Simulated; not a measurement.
# Ba2F2Cl2Ge, r2SCAN: a self-consistent calculation at fixed positions

Program: an electronic-structure code (development build), plane waves with its own PAW datasets. The cell is a crystal's, with a point defect. It was generated, and needn't be a real material.

## Input

Lengths are in Å, energies in eV and positions fractional. Keys for the starting density, mixing and convergence are left out.

```yaml
crystal:
  lattice:
    - [4.686512, -0.015671, -0.055855]
    - [-0.015671, 4.620534, 0.050745]
    - [-0.091841, 0.083439, 7.578103]
  atoms:
    - { symbol: Ba, position: [0.221807, 0.24226, 0.205542] }
    - { symbol: Ba, position: [0.745166, 0.730239, 0.782975] }
    - { symbol: F, position: [0.762101, 0.237772, 0.995236] }
    - { symbol: F, position: [0.243356, 0.74208, 0.989748] }
    - { symbol: Cl, position: [0.232975, 0.257249, 0.650499] }
    - { symbol: Cl, position: [0.745262, 0.73728, 0.352834] }
    - { symbol: Ge, position: [0.278206, 0.729839, 0.502007] }
kpoints:
  mp_grid: { grid: [4, 4, 3], shift: [0.5, 0.0, 0.5] }
magnetization:
  spin_polarized: false
scf:
  occupations: { method: fermi_dirac, width: 0.035 }
  lower_state_search: "off"
hamiltonian:
  pseudopotentials: { kind: paw }
  xc: r2scan
basis:
  ecutwfc: 500
```

## Result

- Free energy: -20028.6988 eV per cell, -2861.2427 eV per atom (its zero depends on the PAW datasets)
- Energy extrapolated to zero smearing: -20028.6988 eV per cell
- Valence electrons: 62
- k-points at the start of the run: 24
- Spin: not polarised

Electrons near each atom are the smooth valence density's integral over a sphere (radii in Å: Ba 1.40, F 0.96, Cl 1.28, Ge 1.40). The spheres may overlap, only waves up to 11 Å⁻¹ are summed, and the values aren't ionic charges.

| Atom | Electrons |
|---|---|
| Ba 1 | 7.34 |
| Ba 2 | 7.35 |
| F 3 | 6.71 |
| F 4 | 6.70 |
| Cl 5 | 6.26 |
| Cl 6 | 6.26 |
| Ge 7 | 12.99 |

Long-wave Fourier components of the smooth valence density, as its integral over the cell times exp(-iG·r), in electrons:

| h k l | d, Å | Re | Im |
|---|---|---|---|
| 0 0 1 | 7.575 | -2.92 | 1.03 |
| 1 0 0 | 4.685 | -0.02 | -11.7 |
| 0 1 0 | 4.620 | -2.43 | 11.9 |
| 1 0 -1 | 4.028 | 4.73 | 11.2 |
| 0 1 1 | 3.983 | -0.80 | -12.3 |
| 1 0 1 | 3.943 | 0.79 | 9.96 |
| 0 1 -1 | 3.906 | 4.41 | -10.7 |
| 0 0 2 | 3.788 | 11.7 | 0.34 |
| 1 -1 0 | 3.300 | -5.59 | 4.61 |
| 1 1 0 | 3.279 | 6.20 | -2.20 |
| 1 -1 -1 | 3.062 | -4.48 | -1.69 |
| 1 1 -1 | 3.011 | 4.28 | 0.63 |
| 1 1 1 | 3.008 | 3.69 | 1.54 |
| 1 -1 1 | 2.990 | -4.22 | -2.75 |

This state isn't known to be the ground state.
